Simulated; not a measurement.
# Nb3CsF10Sr2, r2SCAN: a self-consistent calculation at fixed positions

Program: an electronic-structure code (development build), plane waves with its own PAW datasets. The cell is a known structure type with other elements put in, then strained and with its atoms displaced. It was generated, and needn't be a real material.

## Input

Lengths are in Å, energies in eV and positions fractional. Keys for the starting density, mixing and convergence are left out.

```yaml
crystal:
  lattice:
    - [4.114866, 0.002364, -0.001321]
    - [0.002364, 4.121523, -0.001762]
    - [-0.005211, -0.006951, 16.281552]
  atoms:
    - { symbol: Nb, position: [0.029456, 0.012681, 0.287016] }
    - { symbol: Nb, position: [0.002097, 0.010194, 0.724756] }
    - { symbol: Cs, position: [0.476217, 0.47522, 0.514456] }
    - { symbol: Nb, position: [0.990414, 0.002851, 0.999418] }
    - { symbol: F, position: [0.024479, 0.978085, 0.120133] }
    - { symbol: F, position: [0.991887, 0.001944, 0.867243] }
    - { symbol: F, position: [0.009536, 0.50221, 0.999915] }
    - { symbol: F, position: [0.471798, 0.026337, 0.000818] }
    - { symbol: Sr, position: [0.503736, 0.522401, 0.14841] }
    - { symbol: Sr, position: [0.536879, 0.486407, 0.860854] }
    - { symbol: F, position: [0.003564, 0.984229, 0.395647] }
    - { symbol: F, position: [0.978891, 0.000933, 0.608461] }
    - { symbol: F, position: [0.995399, 0.520062, 0.25557] }
    - { symbol: F, position: [0.504013, 0.012827, 0.2604] }
    - { symbol: F, position: [0.036778, 0.494998, 0.742958] }
    - { symbol: F, position: [0.522291, 0.980663, 0.740772] }
kpoints:
  mp_grid: { grid: [5, 5, 2], shift: [0.5, 0.0, 0.5] }
magnetization:
  spin_polarized: false
scf:
  occupations: { method: fermi_dirac }
  lower_state_search: "off"
hamiltonian:
  pseudopotentials: { kind: paw }
  xc: r2scan
basis:
  ecutwfc: 500
```

## Result

- Free energy: -34591.0945 eV per cell, -2161.9434 eV per atom (its zero depends on the PAW datasets)
- Energy extrapolated to zero smearing: -34590.7883 eV per cell
- Valence electrons: 138
- k-points at the start of the run: 25
- Spin: not polarised

Electrons near each atom are the smooth valence density's integral over a sphere (radii in Å: Nb 1.40, Cs 1.40, F 0.96, Sr 1.40). The spheres may overlap, only waves up to 11 Å⁻¹ are summed, and the values aren't ionic charges.

| Atom | Electrons |
|---|---|
| Nb 1 | 12.02 |
| Nb 2 | 11.88 |
| Cs 3 | 6.67 |
| Nb 4 | 11.96 |
| F 5 | 6.78 |
| F 6 | 6.76 |
| F 7 | 6.80 |
| F 8 | 6.81 |
| Sr 9 | 7.98 |
| Sr 10 | 8.00 |
| F 11 | 6.84 |
| F 12 | 6.79 |
| F 13 | 6.79 |
| F 14 | 6.80 |
| F 15 | 6.80 |
| F 16 | 6.81 |

Long-wave Fourier components of the smooth valence density, as its integral over the cell times exp(-iG·r), in electrons:

| h k l | d, Å | Re | Im |
|---|---|---|---|
| 0 0 1 | 16.282 | 22.4 | 1.16 |
| 0 0 2 | 8.141 | -17.1 | 0.41 |
| 0 0 3 | 5.427 | 15.7 | 0.26 |
| 0 1 0 | 4.122 | 34.3 | -0.60 |
| 1 0 0 | 4.115 | 34.2 | -1.91 |
| 0 0 4 | 4.070 | 28.1 | -3.61 |
| 0 1 -1 | 3.996 | -0.65 | -0.30 |
| 0 1 1 | 3.995 | 2.89 | 0.65 |
| 1 0 -1 | 3.990 | 4.81 | -0.48 |
| 1 0 1 | 3.989 | -1.06 | 0.97 |
| 0 1 -2 | 3.678 | -7.30 | -3.04 |
| 0 1 2 | 3.676 | -4.04 | 0.39 |
| 1 0 -2 | 3.673 | -4.47 | -1.72 |
| 1 0 2 | 3.671 | -6.43 | 1.65 |

This state isn't known to be the ground state.
